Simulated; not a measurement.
# Tm3SiMn3Ga2, a composed functional: a self-consistent calculation at fixed positions

Program: an electronic-structure code (development build), plane waves with its own PAW datasets. The cell is a slab in vacuum. It was generated, and needn't be a real material.

## Input

Lengths are in Å, energies in eV and positions fractional. Keys for the starting density, mixing and convergence are left out.

```yaml
crystal:
  lattice:
    - [6.820891, 0.0, 0.0]
    - [3.494536, -7.280701, 0.0]
    - [0.0, 0.0, 19.93300744]
  atoms:
    - { symbol: Tm, position: [0.496892, 0.178348, 0.50086704] }
    - { symbol: Tm, position: [0.278395, 0.894835, 0.56182001] }
    - { symbol: Tm, position: [0.965118, 0.476789, 0.42642838] }
    - { symbol: Si, position: [0.900712, 0.191435, 0.49765981] }
    - { symbol: Mn, position: [0.046003, 0.340958, 0.57357162] }
    - { symbol: Mn, position: [0.627745, 0.527716, 0.54114606] }
    - { symbol: Mn, position: [0.968158, 0.837989, 0.45439362] }
    - { symbol: Ga, position: [0.209907, 0.563749, 0.52568664] }
    - { symbol: Ga, position: [0.594566, 0.782964, 0.47592705] }
kpoints:
  mp_grid: { grid: [3, 3, 1], shift: [0.5, 0.5, 0.0] }
magnetization:
  spin_polarized: false
scf:
  occupations: { method: fermi_dirac }
  lower_state_search: "off"
hamiltonian:
  pseudopotentials: { kind: paw }
  xc:
    exchange: { pbe: { weight: 1.0, kappa: 0.98, mu: 0.1706 } }
    correlation: pbe
efield:
  axis: 3
  dipole_correction: true
  amplitude: -0.097
basis:
  ecutwfc: 420
```

## Result

- Free energy: -58336.4019 eV per cell, -6481.8224 eV per atom (its zero depends on the PAW datasets)
- Energy extrapolated to zero smearing: -58335.5771 eV per cell
- Valence electrons: 144
- k-points at the start of the run: 5
- Spin: not polarised

Electrons near each atom are the smooth valence density's integral over a sphere (radii in Å: Tm 1.40, Si 1.40, Mn 1.40, Ga 1.40). The spheres may overlap, only waves up to 11 Å⁻¹ are summed, and the values aren't ionic charges.

| Atom | Electrons |
|---|---|
| Tm 1 | 20.83 |
| Tm 2 | 20.93 |
| Tm 3 | 20.90 |
| Si 4 | 3.21 |
| Mn 5 | 14.22 |
| Mn 6 | 14.24 |
| Mn 7 | 14.06 |
| Ga 8 | 12.01 |
| Ga 9 | 12.14 |

Long-wave Fourier components of the smooth valence density, as its integral over the cell times exp(-iG·r), in electrons:

| h k l | d, Å | Re | Im |
|---|---|---|---|
| 0 0 1 | 19.933 | -135 | 4.96 |
| 0 0 2 | 9.966 | 112 | -9.13 |
| 0 1 0 | 7.281 | -16.5 | 7.08 |
| 0 1 1 | 6.839 | 17.3 | -2.60 |
| 0 1 -1 | 6.839 | 11.5 | -11.1 |
| 0 0 3 | 6.644 | -79.2 | 11.9 |
| 1 1 0 | 6.204 | -21.0 | -12.8 |
| 1 0 0 | 6.149 | 8.34 | -10.4 |
| 1 1 1 | 5.924 | 29.6 | 19.3 |
| 1 1 -1 | 5.924 | 8.23 | 0.43 |
| 0 1 2 | 5.879 | -14.0 | -0.63 |
| 0 1 -2 | 5.879 | -3.50 | 13.0 |
| 1 0 1 | 5.876 | 7.26 | 0.61 |
| 1 0 -1 | 5.876 | -17.2 | 18.0 |

This state isn't known to be the ground state.
